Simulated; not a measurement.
# Na2Gd2Te4, r2SCAN: a self-consistent calculation at fixed positions

Program: an electronic-structure code (development build), plane waves with its own PAW datasets. The cell is disordered. It was generated, and needn't be a real material.

## Input

Lengths are in Å, energies in eV and positions fractional. Keys for the starting density, mixing and convergence are left out.

```yaml
crystal:
  lattice:
    - [5.575169, 2.393967, 0.741821]
    - [-4.620645, 5.340102, -2.489915]
    - [0.004315, 0.025077, 6.846595]
  atoms:
    - { symbol: Na, position: [0.302183, 0.668459, 0.513089] }
    - { symbol: Na, position: [0.640112, 0.113894, 0.791972] }
    - { symbol: Gd, position: [0.105151, 0.129188, 0.428099] }
    - { symbol: Gd, position: [0.20569, 0.348699, 0.996429] }
    - { symbol: Te, position: [0.621792, 0.452632, 0.618395] }
    - { symbol: Te, position: [0.341619, 0.830778, 0.04475] }
    - { symbol: Te, position: [0.709589, 0.70067, 0.175126] }
    - { symbol: Te, position: [0.947751, 0.854191, 0.826465] }
kpoints:
  mp_grid: { grid: [3, 3, 3], shift: [0.0, 0.0, 0.5] }
magnetization:
  spin_polarized: false
scf:
  occupations: { method: gaussian, width: 0.0282 }
  lower_state_search: standard
hamiltonian:
  pseudopotentials: { kind: paw }
  xc: r2scan
basis:
  ecutwfc: 500
```

## Result

- Free energy: -49637.0291 eV per cell, -6204.6286 eV per atom (its zero depends on the PAW datasets)
- Energy extrapolated to zero smearing: -49637.0288 eV per cell
- Valence electrons: 118
- k-points at the start of the run: 14
- Spin: not polarised

Electrons near each atom are the smooth valence density's integral over a sphere (radii in Å: Na 1.40, Gd 1.40, Te 1.40). The spheres may overlap, only waves up to 11 Å⁻¹ are summed, and the values aren't ionic charges.

| Atom | Electrons |
|---|---|
| Na 1 | 8.23 |
| Na 2 | 8.25 |
| Gd 3 | 15.77 |
| Gd 4 | 15.80 |
| Te 5 | 14.10 |
| Te 6 | 14.09 |
| Te 7 | 14.10 |
| Te 8 | 14.10 |

Long-wave Fourier components of the smooth valence density, as its integral over the cell times exp(-iG·r), in electrons:

| h k l | d, Å | Re | Im |
|---|---|---|---|
| 0 1 0 | 6.737 | 1.48 | 10.7 |
| 0 0 1 | 6.461 | 11.5 | 7.68 |
| 1 0 0 | 5.782 | 0.33 | -9.45 |
| 0 1 -1 | 5.610 | -2.62 | 13.2 |
| 1 -1 0 | 5.240 | 28.0 | 1.84 |
| 1 -1 1 | 4.704 | 5.57 | 1.43 |
| 1 0 1 | 4.349 | -10.3 | -6.28 |
| 1 0 -1 | 4.270 | 9.07 | -5.27 |
| 0 1 1 | 4.076 | 12.2 | 13.4 |
| 1 1 0 | 3.850 | 6.48 | -10.1 |
| 1 -1 -1 | 3.638 | -16.1 | 15.0 |
| 1 1 -1 | 3.576 | 1.73 | -4.60 |
| 1 -2 1 | 3.502 | -26.8 | -22.8 |
| 0 2 -1 | 3.457 | -1.80 | 18.3 |

This state isn't known to be the ground state.
